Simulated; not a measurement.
# Nb4Ni4Hg4, PBE: a self-consistent calculation at fixed positions

Program: an electronic-structure code (development build), plane waves with its own PAW datasets. The cell is a known structure type with other elements put in, then strained and with its atoms displaced. It was generated, and needn't be a real material.

## Input

Lengths are in Å, energies in eV and positions fractional. Keys for the starting density, mixing and convergence are left out.

```yaml
crystal:
  lattice:
    - [6.304845, -0.167186, -0.14184]
    - [-0.099833, 3.818541, -0.074816]
    - [-0.162206, -0.143281, 7.854753]
  atoms:
    - { symbol: Nb, position: [0.988833, 0.20582, 0.653534] }
    - { symbol: Nb, position: [0.485245, 0.660808, 0.179097] }
    - { symbol: Nb, position: [0.455164, 0.300283, 0.809939] }
    - { symbol: Nb, position: [0.003542, 0.785948, 0.32959] }
    - { symbol: Ni, position: [0.148176, 0.301434, 0.070764] }
    - { symbol: Ni, position: [0.359597, 0.724686, 0.560925] }
    - { symbol: Ni, position: [0.666002, 0.208773, 0.401702] }
    - { symbol: Ni, position: [0.830737, 0.763471, 0.943126] }
    - { symbol: Hg, position: [0.339514, 0.26724, 0.421466] }
    - { symbol: Hg, position: [0.254342, 0.760696, 0.917608] }
    - { symbol: Hg, position: [0.809992, 0.303629, 0.150208] }
    - { symbol: Hg, position: [0.712131, 0.763327, 0.619694] }
kpoints:
  mp_grid: { grid: [3, 5, 3], shift: [0.5, 0.0, 0.5] }
magnetization:
  spin_polarized: false
scf:
  occupations: { method: fermi_dirac }
  lower_state_search: "off"
hamiltonian:
  pseudopotentials: { kind: paw }
  xc: pbe
basis:
  ecutwfc: 420
```

## Result

- Free energy: -96808.0564 eV per cell, -8067.3380 eV per atom (its zero depends on the PAW datasets)
- Energy extrapolated to zero smearing: -96807.8627 eV per cell
- Valence electrons: 204
- k-points at the start of the run: 23
- Spin: not polarised

Electrons near each atom are the smooth valence density's integral over a sphere (radii in Å: Nb 1.40, Ni 1.38, Hg 1.40). The spheres may overlap, only waves up to 11 Å⁻¹ are summed, and the values aren't ionic charges.

| Atom | Electrons |
|---|---|
| Nb 1 | 11.35 |
| Nb 2 | 11.46 |
| Nb 3 | 11.48 |
| Nb 4 | 11.32 |
| Ni 5 | 18.24 |
| Ni 6 | 18.83 |
| Ni 7 | 18.65 |
| Ni 8 | 17.62 |
| Hg 9 | 19.64 |
| Hg 10 | 19.34 |
| Hg 11 | 19.39 |
| Hg 12 | 19.28 |

Long-wave Fourier components of the smooth valence density, as its integral over the cell times exp(-iG·r), in electrons:

| h k l | d, Å | Re | Im |
|---|---|---|---|
| 0 0 1 | 7.844 | -4.13 | -7.20 |
| 1 0 0 | 6.294 | -8.08 | 0.18 |
| 1 0 -1 | 5.020 | 21.4 | -0.06 |
| 1 0 1 | 4.805 | 33.7 | -9.35 |
| 0 0 2 | 3.922 | 29.8 | -3.45 |
| 0 1 0 | 3.812 | -9.22 | 1.10 |
| 0 1 -1 | 3.483 | 22.1 | -0.44 |
| 1 0 -2 | 3.397 | -12.5 | -5.80 |
| 0 1 1 | 3.377 | -42.0 | 13.0 |
| 1 -1 0 | 3.341 | 6.79 | 11.7 |
| 1 0 2 | 3.264 | 10.0 | -26.0 |
| 1 1 0 | 3.186 | 5.72 | 4.36 |
| 2 0 0 | 3.147 | -33.3 | 21.3 |
| 1 -1 1 | 3.087 | -2.40 | 13.0 |

This state isn't known to be the ground state.
